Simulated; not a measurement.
# NaPb3, PBE: a self-consistent calculation at fixed positions

Program: an electronic-structure code (development build), plane waves with its own PAW datasets. The cell matches entry 1539524 of the Crystallography Open Database, at 0.999 times its volume per atom.

## Input

Lengths are in Å, energies in eV and positions fractional. Keys for the starting density, mixing and convergence are left out.

```yaml
crystal:
  lattice:
    - [4.88202, 0.0, 0.0]
    - [0.0, 4.88202, 0.0]
    - [0.0, 0.0, 4.88202]
  atoms:
    - { symbol: Na, position: [0.0, 0.0, 0.0] }
    - { symbol: Pb, position: [0.0, 0.5, 0.5] }
    - { symbol: Pb, position: [0.5, 0.0, 0.5] }
    - { symbol: Pb, position: [0.5, 0.5, 0.0] }
kpoints:
  mp_grid: { grid: [4, 4, 4], shift: [0.5, 0.5, 0.5] }
magnetization:
  spin_polarized: false
scf:
  occupations: { method: fermi_dirac }
  lower_state_search: "off"
hamiltonian:
  pseudopotentials: { kind: paw }
  xc: pbe
basis:
  ecutwfc: 420
```

## Result

- Free energy: -37206.0465 eV per cell, -9301.5116 eV per atom (its zero depends on the PAW datasets)
- Energy extrapolated to zero smearing: -37205.9910 eV per cell
- Valence electrons: 51
- k-points at the start of the run: 4
- Spin: not polarised

Electrons near each atom are the smooth valence density's integral over a sphere (radii in Å: Na 1.40, Pb 1.40). The spheres may overlap, only waves up to 11 Å⁻¹ are summed, and the values aren't ionic charges.

| Atom | Electrons |
|---|---|
| Na 1 | 8.28 |
| Pb 2 | 11.99 |
| Pb 3 | 11.99 |
| Pb 4 | 11.99 |

Long-wave Fourier components of the smooth valence density, as its integral over the cell times exp(-iG·r), in electrons:

| h k l | d, Å | Re | Im |
|---|---|---|---|
| 0 0 1 | 4.882 | -2.95 | 0.00 |
| 0 1 0 | 4.882 | -2.95 | 0.00 |
| 1 0 0 | 4.882 | -2.95 | 0.00 |
| 0 1 1 | 3.452 | -1.57 | 0.00 |
| 0 1 -1 | 3.452 | -1.57 | 0.00 |
| 1 0 1 | 3.452 | -1.57 | 0.00 |
| 1 0 -1 | 3.452 | -1.57 | 0.00 |
| 1 1 0 | 3.452 | -1.57 | 0.00 |
| 1 -1 0 | 3.452 | -1.57 | 0.00 |
| 1 1 1 | 2.819 | 27.3 | 0.00 |
| 1 1 -1 | 2.819 | 27.3 | 0.00 |
| 1 -1 1 | 2.819 | 27.3 | 0.00 |
| 1 -1 -1 | 2.819 | 27.3 | 0.00 |
| 0 0 2 | 2.441 | 23.5 | 0.00 |

This state isn't known to be the ground state.
